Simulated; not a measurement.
# Sc3NC4, a composed functional: a self-consistent calculation at fixed positions

Program: an electronic-structure code (development build), plane waves with its own PAW datasets. The cell is a known structure type with other elements put in, at an estimated volume. It was generated, and needn't be a real material.

## Input

Lengths are in Å, energies in eV and positions fractional. Keys for the starting density, mixing and convergence are left out.

```yaml
crystal:
  lattice:
    - [0.0, 4.360727, 0.0]
    - [3.375822, 0.0, 0.0]
    - [1.687911, 2.180364, -5.978288]
  atoms:
    - { symbol: Sc, position: [0.0, 0.5, 0.0] }
    - { symbol: Sc, position: [0.68806, 0.68806, 0.62388] }
    - { symbol: Sc, position: [0.31194, 0.31194, 0.37612] }
    - { symbol: "N", position: [0.5, 0.0, 0.0] }
    - { symbol: C, position: [0.04137, 0.87507, 0.24986] }
    - { symbol: C, position: [0.70877, 0.87507, 0.24986] }
    - { symbol: C, position: [0.95863, 0.12493, 0.75014] }
    - { symbol: C, position: [0.29123, 0.12493, 0.75014] }
kpoints:
  mp_grid: { grid: [3, 4, 2], shift: [0, 0, 0] }
magnetization:
  spin_polarized: false
scf:
  occupations: { method: methfessel_paxton, width: 0.0318 }
hamiltonian:
  pseudopotentials: { kind: paw }
  xc: { preset: r2scan0, exx: 0.108 }
basis:
  ecutwfc: 500
```

## Result

The hybrid ran on the mesh above. Its free energy and density were then corrected to a 5×6×3 mesh, by adding the change that an r2SCAN run showed between the two meshes.

- Free energy: -7810.3745 eV per cell, -976.2968 eV per atom (its zero depends on the PAW datasets)
- Valence electrons: 54
- k-points at the start of the run: 14
- Spin: not polarised

Electrons near each atom are the smooth valence density's integral over a sphere (radii in Å: Sc 1.40, N 1.02, C 1.06). The spheres may overlap, only waves up to 11 Å⁻¹ are summed, and the values aren't ionic charges.

| Atom | Electrons |
|---|---|
| Sc 1 | 9.85 |
| Sc 2 | 9.81 |
| Sc 3 | 9.81 |
| N 4 | 4.44 |
| C 5 | 4.09 |
| C 6 | 4.09 |
| C 7 | 4.09 |
| C 8 | 4.09 |

Long-wave Fourier components of the smooth valence density, as its integral over the cell times exp(-iG·r), in electrons:

| h k l | d, Å | Re | Im |
|---|---|---|---|
| 0 0 1 | 5.978 | 0.55 | 0.00 |
| 1 0 0 | 4.097 | 2.14 | 0.00 |
| 1 0 1 | 4.097 | 2.14 | 0.00 |
| 0 1 0 | 3.249 | -1.14 | 0.00 |
| 0 1 1 | 3.249 | -1.14 | 0.00 |
| 0 0 2 | 2.989 | 0.18 | 0.00 |
| 1 0 2 | 2.942 | 11.2 | 0.00 |
| 1 0 -1 | 2.942 | 11.2 | 0.00 |
| 1 1 1 | 2.669 | 6.85 | 0.00 |
| 1 -1 0 | 2.669 | 6.85 | 0.00 |
| 0 1 2 | 2.576 | 1.73 | 0.00 |
| 0 1 -1 | 2.576 | 1.74 | 0.00 |
| 1 1 0 | 2.438 | -15.3 | 0.00 |
| 1 1 2 | 2.438 | -15.3 | 0.00 |

This state isn't known to be the ground state.
